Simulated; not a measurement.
# Bi2NdHPt4, PBE +U: a self-consistent calculation at fixed positions

Program: an electronic-structure code (development build), plane waves with its own PAW datasets. The cell is a known structure type with other elements put in, at an estimated volume. It was generated, and needn't be a real material.

## Input

Lengths are in Å, energies in eV and positions fractional. Keys for the starting density, mixing and convergence are left out.

```yaml
crystal:
  lattice:
    - [3.90323845, 0.0, 0.0]
    - [0.0, 3.90323845, 0.0]
    - [0.0, 0.0, 9.47419538]
  atoms:
    - { symbol: Bi, position: [0.5, 0.5, 0.7374] }
    - { symbol: Bi, position: [0.5, 0.5, 0.2626] }
    - { symbol: Nd, position: [0.0, 0.0, 0.0], spin: 3.0 }
    - { symbol: H, position: [0.0, 0.0, 0.5] }
    - { symbol: Pt, position: [0.5, 0.0, 0.852] }
    - { symbol: Pt, position: [0.0, 0.5, 0.852] }
    - { symbol: Pt, position: [0.5, 0.0, 0.148] }
    - { symbol: Pt, position: [0.0, 0.5, 0.148] }
kpoints:
  mp_grid: { grid: [5, 5, 2], shift: [0.5, 0.5, 0.0] }
magnetization:
  spin_polarized: true
scf:
  occupations: { method: fermi_dirac }
hamiltonian:
  pseudopotentials: { kind: paw }
  xc: pbe
  hubbard:
    projectors: all-electron-ortho-atomic
    sites: [{ species: Nd, l: f, u_eff: 4.76 }]
basis:
  ecutwfc: 420
```

## Result

- Free energy: -82203.0580 eV per cell, -10275.3822 eV per atom (its zero depends on the PAW datasets)
- Energy extrapolated to zero smearing: -82202.9880 eV per cell
- Valence electrons: 117
- k-points at the start of the run: 26 (the crystal's symmetry wasn't imposed)
- Spin: collinear
- Total spin moment of the cell: about 3.7 μB

Electrons near each atom are the smooth valence density's integral over a sphere (radii in Å: Bi 1.40, Nd 1.40, H 0.66, Pt 1.40). The spheres may overlap, only waves up to 11 Å⁻¹ are summed, and the values aren't ionic charges. The spin moments are the program's own, from other spheres that don't overlap.

| Atom | Electrons | Spin moment, μB |
|---|---|---|
| Bi 1 | 14.35 | 0.01 |
| Bi 2 | 14.35 | 0.01 |
| Nd 3 | 13.46 | 2.83 |
| H 4 | 0.47 | 0.70 |
| Pt 5 | 18.35 | -0.01 |
| Pt 6 | 18.35 | -0.01 |
| Pt 7 | 18.35 | -0.01 |
| Pt 8 | 18.35 | -0.01 |

Eigenvalues of the Hubbard occupation matrices (spin up; spin down):

- Nd 3 4f: 0.04 0.04 0.04 0.06 0.98 0.98 0.98; 0.02 0.02 0.03 0.03 0.03 0.03 0.04

Long-wave Fourier components of the smooth valence density, as its integral over the cell times exp(-iG·r), in electrons:

| h k l | d, Å | Re | Im |
|---|---|---|---|
| 0 0 1 | 9.474 | 50.3 | 0.00 |
| 0 0 2 | 4.737 | -27.8 | 0.00 |
| 0 1 0 | 3.903 | -10.3 | 0.00 |
| 1 0 0 | 3.903 | -10.3 | 0.00 |
| 0 1 1 | 3.609 | 8.96 | 0.00 |
| 0 1 -1 | 3.609 | 8.96 | 0.00 |
| 1 0 1 | 3.609 | 8.96 | 0.00 |
| 1 0 -1 | 3.609 | 8.96 | 0.00 |
| 0 0 3 | 3.158 | -32.6 | 0.00 |
| 0 1 2 | 3.012 | 22.9 | 0.00 |
| 0 1 -2 | 3.012 | 22.9 | 0.00 |
| 1 0 2 | 3.012 | 22.9 | 0.00 |
| 1 0 -2 | 3.012 | 22.9 | 0.00 |
| 1 1 0 | 2.760 | -19.4 | 0.00 |

This state isn't known to be the ground state. An open f shell has many self-consistent states, and a run often ends in a higher one.
